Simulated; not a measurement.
# P2Co2Nb8, a composed functional +U: a self-consistent calculation at fixed positions

Program: an electronic-structure code (development build), plane waves with its own PAW datasets. The cell matches entry 1533943 of the Crystallography Open Database, at 1.037 times its volume per atom.

## Input

Lengths are in Å, energies in eV and positions fractional. Keys for the starting density, mixing and convergence are left out.

```yaml
crystal:
  lattice:
    - [6.193239, 0.0, 0.0]
    - [0.0, 6.193239, 0.0]
    - [0.0, 0.0, 5.05744]
  atoms:
    - { symbol: P, position: [0.5, 0.5, 0.25] }
    - { symbol: P, position: [0.5, 0.5, 0.75] }
    - { symbol: Co, position: [0.0, 0.0, 0.25] }
    - { symbol: Co, position: [0.0, 0.0, 0.75] }
    - { symbol: Nb, position: [0.162, 0.662, 0.0] }
    - { symbol: Nb, position: [0.338, 0.162, 0.0] }
    - { symbol: Nb, position: [0.838, 0.338, 0.0] }
    - { symbol: Nb, position: [0.662, 0.838, 0.0] }
    - { symbol: Nb, position: [0.162, 0.338, 0.5] }
    - { symbol: Nb, position: [0.338, 0.838, 0.5] }
    - { symbol: Nb, position: [0.838, 0.662, 0.5] }
    - { symbol: Nb, position: [0.662, 0.162, 0.5] }
kpoints:
  mp_grid: { grid: [3, 3, 4], shift: [0.5, 0.5, 0.5] }
magnetization:
  spin_polarized: false
scf:
  occupations: { method: fermi_dirac }
  lower_state_search: "off"
hamiltonian:
  pseudopotentials: { kind: paw }
  xc: { exchange: pbe, correlation: lyp }
  hubbard:
    projectors: all-electron-ortho-atomic
    sites: [{ species: Co, l: d, u_eff: 1.56 }]
basis:
  ecutwfc: 420
```

## Result

- Free energy: -48170.4722 eV per cell, -4014.2060 eV per atom (its zero depends on the PAW datasets)
- Energy extrapolated to zero smearing: -48170.2684 eV per cell
- Valence electrons: 148
- k-points at the start of the run: 6
- Spin: not polarised

Electrons near each atom are the smooth valence density's integral over a sphere (radii in Å: P 1.39, Co 1.39, Nb 1.40). The spheres may overlap, only waves up to 11 Å⁻¹ are summed, and the values aren't ionic charges.

| Atom | Electrons |
|---|---|
| P 1 | 5.14 |
| P 2 | 5.14 |
| Co 3 | 17.18 |
| Co 4 | 17.18 |
| Nb 5 | 11.41 |
| Nb 6 | 11.41 |
| Nb 7 | 11.41 |
| Nb 8 | 11.41 |
| Nb 9 | 11.41 |
| Nb 10 | 11.41 |
| Nb 11 | 11.41 |
| Nb 12 | 11.41 |

Eigenvalues of the Hubbard occupation matrices (for one spin):

- Co 3 3d: 0.69 0.77 0.80 0.84 0.84
- Co 4 3d: 0.69 0.77 0.80 0.84 0.84

Long-wave Fourier components of the smooth valence density, as its integral over the cell times exp(-iG·r), in electrons:

| h k l | d, Å | Re | Im |
|---|---|---|---|
| 0 1 0 | 6.193 | 23.7 | 0.00 |
| 1 0 0 | 6.193 | 23.7 | 0.00 |
| 1 1 0 | 4.379 | 14.8 | 0.00 |
| 1 -1 0 | 4.379 | 14.8 | 0.00 |
| 0 2 0 | 3.097 | 4.27 | 0.00 |
| 2 0 0 | 3.097 | 4.27 | 0.00 |
| 1 2 0 | 2.770 | 21.2 | 0.00 |
| 1 -2 0 | 2.770 | 21.2 | 0.00 |
| 2 1 0 | 2.770 | 21.2 | 0.00 |
| 2 -1 0 | 2.770 | 21.2 | 0.00 |
| 0 0 2 | 2.529 | 18.2 | 0.00 |
| 1 2 1 | 2.429 | -31.2 | 0.00 |
| 1 2 -1 | 2.429 | -31.2 | 0.00 |
| 1 -2 1 | 2.429 | 31.2 | 0.00 |

This state isn't known to be the ground state.
